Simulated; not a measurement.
# Pd5I2Ru, PBE: a self-consistent calculation at fixed positions

Program: an electronic-structure code (development build), plane waves with its own PAW datasets. The cell is a known structure type with other elements put in, at an estimated volume. It was generated, and needn't be a real material.

## Input

Lengths are in Å, energies in eV and positions fractional. Keys for the starting density, mixing and convergence are left out.

```yaml
crystal:
  lattice:
    - [0.0, 4.000373, 0.0]
    - [4.000373, 0.0, 0.0]
    - [2.000186, 2.000186, -9.654898]
  atoms:
    - { symbol: Pd, position: [0.0, 0.0, 0.0] }
    - { symbol: I, position: [0.18277, 0.18277, 0.63446] }
    - { symbol: I, position: [0.81723, 0.81723, 0.36554] }
    - { symbol: Pd, position: [0.58894, 0.08894, 0.82212] }
    - { symbol: Pd, position: [0.08894, 0.58894, 0.82212] }
    - { symbol: Pd, position: [0.41106, 0.91106, 0.17788] }
    - { symbol: Pd, position: [0.91106, 0.41106, 0.17788] }
    - { symbol: Ru, position: [0.5, 0.5, 0.0] }
kpoints:
  mp_grid: { grid: [5, 5, 2], shift: [0.5, 0.5, 0.0] }
magnetization:
  spin_polarized: false
scf:
  occupations: { method: fermi_dirac }
  lower_state_search: "off"
hamiltonian:
  pseudopotentials: { kind: paw }
  xc: pbe
basis:
  ecutwfc: 420
```

## Result

- Free energy: -55767.3643 eV per cell, -6970.9205 eV per atom (its zero depends on the PAW datasets)
- Energy extrapolated to zero smearing: -55767.1773 eV per cell
- Valence electrons: 140
- k-points at the start of the run: 18
- Spin: not polarised

Electrons near each atom are the smooth valence density's integral over a sphere (radii in Å: Pd 1.40, I 1.40, Ru 1.40). The spheres may overlap, only waves up to 11 Å⁻¹ are summed, and the values aren't ionic charges.

| Atom | Electrons |
|---|---|
| Pd 1 | 17.58 |
| I 2 | 15.16 |
| I 3 | 15.16 |
| Pd 4 | 17.49 |
| Pd 5 | 17.49 |
| Pd 6 | 17.49 |
| Pd 7 | 17.49 |
| Ru 8 | 15.18 |

Long-wave Fourier components of the smooth valence density, as its integral over the cell times exp(-iG·r), in electrons:

| h k l | d, Å | Re | Im |
|---|---|---|---|
| 0 0 1 | 9.655 | 41.2 | 0.00 |
| 0 0 2 | 4.827 | -12.3 | 0.00 |
| 0 1 0 | 3.917 | 12.0 | 0.00 |
| 0 1 1 | 3.917 | 12.0 | 0.00 |
| 1 0 0 | 3.917 | 12.0 | 0.00 |
| 1 0 1 | 3.917 | 12.0 | 0.00 |
| 0 1 2 | 3.398 | -19.1 | 0.00 |
| 1 0 2 | 3.398 | -19.1 | 0.00 |
| 0 1 -1 | 3.398 | -19.1 | 0.00 |
| 1 0 -1 | 3.398 | -19.1 | 0.00 |
| 0 0 3 | 3.218 | -7.95 | 0.00 |
| 1 1 1 | 2.829 | -5.08 | 0.00 |
| 1 -1 0 | 2.829 | -5.07 | 0.00 |
| 1 0 3 | 2.779 | 18.1 | 0.00 |

This state isn't known to be the ground state.
